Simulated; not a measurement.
# W2Li2Cl8Ni, BLYP +U: a self-consistent calculation at fixed positions

Program: an electronic-structure code (development build), plane waves with its own PAW datasets. The cell is a known structure type with other elements put in, at an estimated volume. It was generated, and needn't be a real material.

## Input

Lengths are in Å, energies in eV and positions fractional. Keys for the starting density, mixing and convergence are left out.

```yaml
crystal:
  lattice:
    - [6.27340524, 0.0, 0.0]
    - [-3.07765051, 6.4669516, 0.0]
    - [0.19284298, 2.79481691, 6.92111214]
  atoms:
    - { symbol: W, position: [0.2643, 0.5337, 0.6649], spin: 1.0 }
    - { symbol: W, position: [0.7357, 0.4663, 0.3351], spin: 1.0 }
    - { symbol: Li, position: [0.027, 0.072, 0.254], spin: 0.0 }
    - { symbol: Li, position: [0.973, 0.928, 0.746], spin: 0.0 }
    - { symbol: Cl, position: [0.9678, 0.2421, 0.9231], spin: 0.0 }
    - { symbol: Cl, position: [0.0322, 0.7579, 0.0769], spin: 0.0 }
    - { symbol: Cl, position: [0.5136, 0.7499, 0.81], spin: 0.0 }
    - { symbol: Cl, position: [0.4864, 0.2501, 0.19], spin: 0.0 }
    - { symbol: Cl, position: [0.5482, 0.7218, 0.3299], spin: 0.0 }
    - { symbol: Cl, position: [0.4518, 0.2782, 0.6701], spin: 0.0 }
    - { symbol: Cl, position: [0.0437, 0.7276, 0.543], spin: 0.0 }
    - { symbol: Cl, position: [0.9563, 0.2724, 0.457], spin: 0.0 }
    - { symbol: Ni, position: [0.5, 0.0, 0.0], spin: 2.0 }
kpoints:
  mp_grid: { grid: [3, 3, 3], shift: [0.0, 0.5, 0.0] }
magnetization:
  spin_polarized: true
scf:
  occupations: { method: cold, width: 0.0127 }
  lower_state_search: full
hamiltonian:
  pseudopotentials: { kind: paw }
  xc: blyp
  hubbard:
    projectors: all-electron-ortho-atomic
    sites: [{ species: Ni, l: d, u_eff: 3.73 }]
basis:
  ecutwfc: 420
```

## Result

- Free energy: -35760.0766 eV per cell, -2750.7751 eV per atom (its zero depends on the PAW datasets)
- Energy extrapolated to zero smearing: -35760.0765 eV per cell
- Valence electrons: 108
- k-points at the start of the run: 14
- Spin: collinear
- Total spin moment of the cell: about 4.0 μB

Electrons near each atom are the smooth valence density's integral over a sphere (radii in Å: W 1.40, Li 1.40, Cl 1.28, Ni 1.38). The spheres may overlap, only waves up to 11 Å⁻¹ are summed, and the values aren't ionic charges. The spin moments are the program's own, from other spheres that don't overlap.

| Atom | Electrons | Spin moment, μB |
|---|---|---|
| W 1 | 12.46 | 1.24 |
| W 2 | 12.46 | 1.24 |
| Li 3 | 2.51 | 0.01 |
| Li 4 | 2.51 | 0.01 |
| Cl 5 | 6.33 | 0.06 |
| Cl 6 | 6.33 | 0.06 |
| Cl 7 | 6.34 | 0.07 |
| Cl 8 | 6.34 | 0.07 |
| Cl 9 | 6.26 | 0.04 |
| Cl 10 | 6.26 | 0.04 |
| Cl 11 | 6.32 | 0.04 |
| Cl 12 | 6.32 | 0.04 |
| Ni 13 | 17.04 | -0.94 |

Eigenvalues of the Hubbard occupation matrices (spin up; spin down):

- Ni 13 3d: 0.06 0.98 0.98 0.99 0.99; 0.98 0.98 0.99 0.99 0.99

Long-wave Fourier components of the smooth valence density, as its integral over the cell times exp(-iG·r), in electrons:

| h k l | d, Å | Re | Im |
|---|---|---|---|
| 0 0 1 | 6.921 | 2.17 | 0.00 |
| 0 1 0 | 5.997 | -4.92 | 0.00 |
| 0 1 1 | 5.713 | 25.9 | 0.00 |
| 1 -1 0 | 5.559 | -14.7 | 0.00 |
| 1 0 0 | 5.556 | -13.9 | 0.00 |
| 1 0 1 | 4.815 | 4.33 | 0.00 |
| 1 -1 -1 | 4.697 | 6.47 | 0.00 |
| 1 -1 1 | 4.044 | -32.0 | 0.00 |
| 1 0 -1 | 3.971 | -30.8 | 0.00 |
| 0 1 -1 | 3.871 | 30.3 | 0.00 |
| 0 1 2 | 3.646 | 21.4 | 0.00 |
| 1 1 1 | 3.519 | -30.4 | 0.00 |
| 1 -2 -1 | 3.474 | -29.7 | 0.00 |
| 0 0 2 | 3.461 | 3.76 | 0.00 |

This state isn't known to be the ground state.
